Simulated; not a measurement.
# Sb4Se4, a composed functional: a self-consistent calculation at fixed positions

Program: an electronic-structure code (development build), plane waves with its own PAW datasets. The cell is a known structure type with other elements put in, at an estimated volume. It was generated, and needn't be a real material.

## Input

Lengths are in Å, energies in eV and positions fractional. Keys for the starting density, mixing and convergence are left out.

```yaml
crystal:
  lattice:
    - [-4.020291, 4.020291, 3.508982]
    - [4.020291, -4.020291, 3.508982]
    - [4.020291, 4.020291, -3.508982]
  atoms:
    - { symbol: Sb, position: [0.25, 0.25, 0.0] }
    - { symbol: Sb, position: [0.75, 0.75, 0.0] }
    - { symbol: Sb, position: [0.75, 0.25, 0.5] }
    - { symbol: Sb, position: [0.25, 0.75, 0.5] }
    - { symbol: Se, position: [0.679, 0.179, 0.858] }
    - { symbol: Se, position: [0.179, 0.321, 0.5] }
    - { symbol: Se, position: [0.321, 0.821, 0.142] }
    - { symbol: Se, position: [0.821, 0.679, 0.5] }
kpoints:
  mp_grid: { grid: [4, 4, 3], shift: [0.0, 0.0, 0.5] }
magnetization:
  spin_polarized: false
scf:
  occupations: { method: fermi_dirac }
  lower_state_search: "off"
hamiltonian:
  pseudopotentials: { kind: paw }
  xc:
    exchange: { pbe: { weight: 1.0, kappa: 1.072, mu: 0.2513 } }
    correlation: pbesol
basis:
  ecutwfc: 420
```

## Result

- Free energy: -48087.2623 eV per cell, -6010.9078 eV per atom (its zero depends on the PAW datasets)
- Energy extrapolated to zero smearing: -48087.1998 eV per cell
- Valence electrons: 124
- k-points at the start of the run: 17
- Spin: not polarised

Electrons near each atom are the smooth valence density's integral over a sphere (radii in Å: Sb 1.40, Se 1.40). The spheres may overlap, only waves up to 11 Å⁻¹ are summed, and the values aren't ionic charges.

| Atom | Electrons |
|---|---|
| Sb 1 | 12.79 |
| Sb 2 | 12.79 |
| Sb 3 | 13.01 |
| Sb 4 | 13.01 |
| Se 5 | 14.90 |
| Se 6 | 14.90 |
| Se 7 | 14.90 |
| Se 8 | 14.90 |

Long-wave Fourier components of the smooth valence density, as its integral over the cell times exp(-iG·r), in electrons:

| h k l | d, Å | Re | Im |
|---|---|---|---|
| 0 0 1 | 5.686 | -10.4 | 0.00 |
| 1 -1 0 | 5.686 | -10.4 | 0.00 |
| 1 -1 1 | 4.020 | 11.2 | 0.00 |
| 1 -1 -1 | 4.020 | 11.2 | 0.00 |
| 1 1 -1 | 3.509 | 8.16 | 0.00 |
| 0 1 1 | 3.200 | 31.9 | 0.00 |
| 0 1 -2 | 3.200 | -31.9 | 0.00 |
| 1 0 1 | 3.200 | -31.9 | 0.00 |
| 1 0 -2 | 3.200 | 31.9 | 0.00 |
| 1 -2 0 | 3.200 | -31.9 | 0.00 |
| 1 -2 1 | 3.200 | 31.9 | 0.00 |
| 2 -1 0 | 3.200 | 31.9 | 0.00 |
| 2 -1 -1 | 3.200 | -31.9 | 0.00 |
| 0 2 -1 | 2.986 | -7.98 | 0.00 |

This state isn't known to be the ground state.
